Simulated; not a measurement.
# Bi4Au6S4, r2SCAN: a self-consistent calculation at fixed positions

Program: an electronic-structure code (development build), plane waves with its own PAW datasets. The cell is a known structure type with other elements put in, then strained and with its atoms displaced. It was generated, and needn't be a real material.

## Input

Lengths are in Å, energies in eV and positions fractional. Keys for the starting density, mixing and convergence are left out.

```yaml
crystal:
  lattice:
    - [-4.202025, 4.240232, 4.24102]
    - [4.215328, -4.290891, 4.304982]
    - [4.240405, 4.329272, -4.291679]
  atoms:
    - { symbol: Bi, position: [0.53937, 0.005132, 0.495934] }
    - { symbol: Bi, position: [0.021893, 0.012334, 0.009938] }
    - { symbol: Bi, position: [0.990181, 0.476858, 0.486233] }
    - { symbol: Bi, position: [0.484379, 0.493486, 0.999707] }
    - { symbol: Au, position: [0.217202, 0.530122, 0.281648] }
    - { symbol: Au, position: [0.766378, 0.985472, 0.237589] }
    - { symbol: Au, position: [0.271553, 0.275235, 0.545146] }
    - { symbol: Au, position: [0.221032, 0.770805, 0.974652] }
    - { symbol: Au, position: [0.529963, 0.286309, 0.242956] }
    - { symbol: Au, position: [0.973542, 0.216776, 0.763354] }
    - { symbol: S, position: [0.957444, 0.516545, 0.02613] }
    - { symbol: S, position: [0.013099, 0.948536, 0.50559] }
    - { symbol: S, position: [0.553777, 0.538759, 0.574545] }
    - { symbol: S, position: [0.508501, 0.003157, 0.959552] }
kpoints:
  mp_grid: { grid: [3, 3, 3], shift: [0.5, 0.0, 0.5] }
magnetization:
  spin_polarized: false
scf:
  occupations: { method: fermi_dirac, width: 0.1376 }
  lower_state_search: "off"
hamiltonian:
  pseudopotentials: { kind: paw }
  xc: r2scan
basis:
  ecutwfc: 500
```

## Result

- Free energy: -132245.0227 eV per cell, -9446.0731 eV per atom (its zero depends on the PAW datasets)
- Energy extrapolated to zero smearing: -132244.7811 eV per cell
- Valence electrons: 198
- k-points at the start of the run: 14
- Spin: not polarised

Electrons near each atom are the smooth valence density's integral over a sphere (radii in Å: Bi 1.40, Au 1.40, S 1.32). The spheres may overlap, only waves up to 11 Å⁻¹ are summed, and the values aren't ionic charges.

| Atom | Electrons |
|---|---|
| Bi 1 | 12.83 |
| Bi 2 | 12.86 |
| Bi 3 | 12.89 |
| Bi 4 | 12.82 |
| Au 5 | 18.13 |
| Au 6 | 18.04 |
| Au 7 | 18.15 |
| Au 8 | 18.05 |
| Au 9 | 18.07 |
| Au 10 | 18.05 |
| S 11 | 5.57 |
| S 12 | 5.44 |
| S 13 | 5.46 |
| S 14 | 5.52 |

Long-wave Fourier components of the smooth valence density, as its integral over the cell times exp(-iG·r), in electrons:

| h k l | d, Å | Re | Im |
|---|---|---|---|
| 0 1 -1 | 6.087 | 2.74 | 21.8 |
| 0 0 1 | 6.046 | 0.90 | -25.0 |
| 0 1 0 | 6.020 | -0.52 | -28.3 |
| 1 0 0 | 6.015 | 6.31 | -23.0 |
| 1 0 -1 | 6.001 | -3.53 | -23.7 |
| 1 -1 0 | 5.992 | -0.80 | 26.6 |
| 1 -1 1 | 4.284 | -0.22 | -1.63 |
| 1 1 -1 | 4.273 | 0.19 | -6.25 |
| 1 -1 -1 | 4.228 | 1.71 | -14.9 |
| 0 1 -2 | 3.511 | 10.1 | 24.6 |
| 1 1 -2 | 3.499 | -9.07 | -26.9 |
| 0 2 -1 | 3.496 | -9.83 | 26.8 |
| 1 -2 1 | 3.494 | -7.75 | -34.1 |
| 1 0 1 | 3.487 | 9.40 | 17.0 |

This state isn't known to be the ground state.
